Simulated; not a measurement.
# W3O8, PBE +U: a self-consistent calculation at fixed positions

Program: an electronic-structure code (development build), plane waves with its own PAW datasets. The cell is strained, with displaced atoms. It was generated, and needn't be a real material.

## Input

Lengths are in Å, energies in eV and positions fractional. Keys for the starting density, mixing and convergence are left out.

```yaml
crystal:
  lattice:
    - [3.257069, 5.269298, 0.015407]
    - [3.243382, -5.260918, -0.063109]
    - [0.02837, -0.028591, -3.910588]
  atoms:
    - { symbol: W, position: [0.020619, 0.00645, 0.999463], spin: 1.0 }
    - { symbol: W, position: [0.322213, 0.654971, 0.008083], spin: 1.0 }
    - { symbol: W, position: [0.674548, 0.318283, 0.990847], spin: 1.0 }
    - { symbol: O, position: [0.493064, 0.490167, 0.017236] }
    - { symbol: O, position: [0.005489, 0.980867, 0.485713] }
    - { symbol: O, position: [0.30342, 0.714538, 0.490155] }
    - { symbol: O, position: [0.701239, 0.312375, 0.489782] }
    - { symbol: O, position: [0.31744, 0.020474, 0.871445] }
    - { symbol: O, position: [0.670918, 0.998968, 0.825972] }
    - { symbol: O, position: [0.996566, 0.293266, 0.156802] }
    - { symbol: O, position: [0.978402, 0.680524, 0.133153] }
kpoints:
  mp_grid: { grid: [3, 3, 5], shift: [0.5, 0.5, 0.0] }
magnetization:
  spin_polarized: true
scf:
  occupations: { method: fermi_dirac, width: 0.071 }
hamiltonian:
  pseudopotentials: { kind: paw }
  xc: pbe
  hubbard:
    sites: [{ species: W, l: d, u_eff: 1.44 }]
    projectors: all-electron-ortho-atomic
basis:
  ecutwfc: 420
```

## Result

- Free energy: -35685.3893 eV per cell, -3244.1263 eV per atom (its zero depends on the PAW datasets)
- Energy extrapolated to zero smearing: -35685.3606 eV per cell
- Valence electrons: 90
- k-points at the start of the run: 23
- Spin: collinear
- Total spin moment of the cell: about 1.9 μB

Electrons near each atom are the smooth valence density's integral over a sphere (radii in Å: W 1.40, O 0.95). The spheres may overlap, only waves up to 11 Å⁻¹ are summed, and the values aren't ionic charges. The spin moments are the program's own, from other spheres that don't overlap.

| Atom | Electrons | Spin moment, μB |
|---|---|---|
| W 1 | 13.08 | 0.25 |
| W 2 | 12.74 | 0.28 |
| W 3 | 12.79 | 0.33 |
| O 4 | 5.93 | -0.03 |
| O 5 | 5.74 | -0.04 |
| O 6 | 5.67 | -0.02 |
| O 7 | 5.71 | -0.06 |
| O 8 | 5.75 | -0.01 |
| O 9 | 5.62 | -0.01 |
| O 10 | 5.71 | 0.00 |
| O 11 | 5.69 | -0.01 |

Long-wave Fourier components of the smooth valence density, as its integral over the cell times exp(-iG·r), in electrons:

| h k l | d, Å | Re | Im |
|---|---|---|---|
| 1 0 0 | 5.538 | 3.76 | -1.16 |
| 0 1 0 | 5.524 | 4.15 | -1.70 |
| 1 -1 0 | 5.265 | -6.71 | -2.03 |
| 0 0 1 | 3.910 | 28.6 | -1.42 |
| 1 1 0 | 3.250 | 33.1 | -0.35 |
| 0 1 1 | 3.222 | -2.36 | 8.19 |
| 1 0 1 | 3.201 | -3.03 | -12.0 |
| 1 0 -1 | 3.187 | -1.39 | 8.60 |
| 0 1 -1 | 3.162 | -3.39 | -12.2 |
| 1 -1 -1 | 3.161 | 2.48 | 0.68 |
| 1 -1 1 | 3.117 | 3.57 | -1.82 |
| 2 -1 0 | 3.092 | 20.9 | -4.10 |
| 1 -2 0 | 3.085 | 18.8 | -2.26 |
| 2 0 0 | 2.769 | 3.42 | -0.66 |

This state isn't known to be the ground state.
